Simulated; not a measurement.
# HoCu4Ga8, r2SCAN: a self-consistent calculation at fixed positions

Program: an electronic-structure code (development build), plane waves with its own PAW datasets. The cell is a crystal's, with a point defect. It was generated, and needn't be a real material.

## Input

Lengths are in Å, energies in eV and positions fractional. Keys for the starting density, mixing and convergence are left out.

```yaml
crystal:
  lattice:
    - [-0.076604, -0.069732, 5.115298]
    - [4.247902, -4.330108, 2.551881]
    - [4.340774, 4.346375, -2.680477]
  atoms:
    - { symbol: Ho, position: [0.987678, 0.006493, 0.991803] }
    - { symbol: Cu, position: [0.501202, 0.994498, 0.498249] }
    - { symbol: Cu, position: [0.507063, 0.496534, 0.006271] }
    - { symbol: Ga, position: [0.004807, 0.999944, 0.501257] }
    - { symbol: Cu, position: [0.003243, 0.507793, 0.003683] }
    - { symbol: Cu, position: [0.010928, 0.340578, 0.345337] }
    - { symbol: Ga, position: [0.342616, 0.64468, 0.340525] }
    - { symbol: Ga, position: [0.002041, 0.655811, 0.64912] }
    - { symbol: Ga, position: [0.670718, 0.346217, 0.651792] }
    - { symbol: Ga, position: [0.531679, 0.778237, 0.798242] }
    - { symbol: Ga, position: [0.289415, 0.215026, 0.769229] }
    - { symbol: Ga, position: [0.486003, 0.212595, 0.214906] }
    - { symbol: Ga, position: [0.726729, 0.777872, 0.220761] }
kpoints:
  mp_grid: { grid: [4, 3, 3], shift: [0.0, 0.0, 0.5] }
magnetization:
  spin_polarized: false
scf:
  occupations: { method: cold, width: 0.0459 }
hamiltonian:
  pseudopotentials: { kind: paw }
  xc: r2scan
basis:
  ecutwfc: 500
```

## Result

- Free energy: -68176.4940 eV per cell, -5244.3457 eV per atom (its zero depends on the PAW datasets)
- Energy extrapolated to zero smearing: -68176.4901 eV per cell
- Valence electrons: 201
- k-points at the start of the run: 19
- Spin: not polarised

Electrons near each atom are the smooth valence density's integral over a sphere (radii in Å: Ho 1.40, Cu 1.40, Ga 1.40). The spheres may overlap, only waves up to 11 Å⁻¹ are summed, and the values aren't ionic charges.

| Atom | Electrons |
|---|---|
| Ho 1 | 19.03 |
| Cu 2 | 18.98 |
| Cu 3 | 18.89 |
| Ga 4 | 12.56 |
| Cu 5 | 18.98 |
| Cu 6 | 18.62 |
| Ga 7 | 12.23 |
| Ga 8 | 12.19 |
| Ga 9 | 12.21 |
| Ga 10 | 12.38 |
| Ga 11 | 12.37 |
| Ga 12 | 12.34 |
| Ga 13 | 12.43 |

Long-wave Fourier components of the smooth valence density, as its integral over the cell times exp(-iG·r), in electrons:

| h k l | d, Å | Re | Im |
|---|---|---|---|
| 0 0 1 | 6.087 | 4.07 | -5.90 |
| 0 1 0 | 6.068 | -8.04 | -5.03 |
| 1 0 -1 | 4.451 | 5.17 | 6.68 |
| 1 1 -1 | 4.448 | 11.7 | 0.47 |
| 1 0 0 | 4.343 | 1.57 | 2.07 |
| 1 1 0 | 4.336 | -12.4 | -3.23 |
| 0 1 -1 | 4.302 | -22.6 | -0.92 |
| 0 1 1 | 4.293 | -30.3 | 8.69 |
| 1 1 -2 | 3.133 | 3.66 | 3.99 |
| 1 0 -2 | 3.133 | 3.53 | -3.01 |
| 1 -1 -1 | 3.090 | 12.6 | -4.59 |
| 1 2 -1 | 3.087 | 13.4 | -6.85 |
| 1 -1 0 | 3.055 | 4.43 | 5.28 |
| 1 2 0 | 3.047 | -0.99 | 2.20 |

This state isn't known to be the ground state.
